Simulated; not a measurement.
# N2Nb2, HSE06: a self-consistent calculation at fixed positions

Program: an electronic-structure code (development build), plane waves with its own PAW datasets. The cell matches entry 1539168 of the Crystallography Open Database, at 0.980 times its volume per atom.

## Input

Lengths are in Å, energies in eV and positions fractional. Keys for the starting density, mixing and convergence are left out.

```yaml
crystal:
  lattice:
    - [2.94695908, 0.0, 0.0]
    - [-1.47347954, 2.55214404, 0.0]
    - [0.0, 0.0, 5.50059298]
  atoms:
    - { symbol: "N", position: [0.0, 0.0, 0.0], spin: 0.0 }
    - { symbol: "N", position: [0.0, 0.0, 0.5], spin: 0.0 }
    - { symbol: Nb, position: [0.3333, 0.6667, 0.25], spin: 1.0 }
    - { symbol: Nb, position: [0.6666, 0.3333, 0.75], spin: 1.0 }
kpoints:
  mp_grid: { grid: [4, 4, 2], shift: [0, 0, 0] }
magnetization:
  spin_polarized: true
scf:
  occupations: { method: methfessel_paxton, width: 0.0663 }
hamiltonian:
  pseudopotentials: { kind: paw }
  xc: hse06
basis:
  ecutwfc: 420
```

## Result

The hybrid ran on the mesh above. Its free energy and density were then corrected to a 7×7×3 mesh, by adding the change that a PBE run showed between the two meshes.

- Free energy: -9881.2245 eV per cell, -2470.3061 eV per atom (its zero depends on the PAW datasets)
- Valence electrons: 36
- k-points at the start of the run: 14
- Spin: collinear
- Total spin moment of the cell: about -0.1 μB

Electrons near each atom are the smooth valence density's integral over a sphere (radii in Å: N 1.02, Nb 1.40). The spheres may overlap, only waves up to 11 Å⁻¹ are summed, and the values aren't ionic charges. The spin moments are the program's own, from other spheres that don't overlap.

| Atom | Electrons | Spin moment, μB |
|---|---|---|
| N 1 | 5.14 | -0.01 |
| N 2 | 5.14 | -0.01 |
| Nb 3 | 11.82 | -0.01 |
| Nb 4 | 11.82 | -0.01 |

Long-wave Fourier components of the smooth valence density, as its integral over the cell times exp(-iG·r), in electrons:

| h k l | d, Å | Re | Im |
|---|---|---|---|
| 0 0 2 | 2.750 | -6.08 | 0.00 |
| 0 1 0 | 2.552 | 0.35 | 0.00 |
| 1 0 0 | 2.552 | 0.35 | 0.00 |
| 1 -1 0 | 2.552 | 0.35 | 0.00 |
| 0 1 1 | 2.315 | 8.15 | 0.00 |
| 0 1 -1 | 2.315 | -8.15 | 0.00 |
| 1 0 1 | 2.315 | -8.15 | 0.00 |
| 1 0 -1 | 2.315 | 8.15 | 0.00 |
| 1 -1 1 | 2.315 | 8.15 | 0.00 |
| 1 -1 -1 | 2.315 | -8.15 | 0.00 |
| 0 1 2 | 1.871 | 6.93 | 0.00 |
| 0 1 -2 | 1.871 | 6.93 | 0.00 |
| 1 0 2 | 1.871 | 6.94 | 0.00 |
| 1 0 -2 | 1.871 | 6.94 | 0.00 |

This state isn't known to be the ground state.
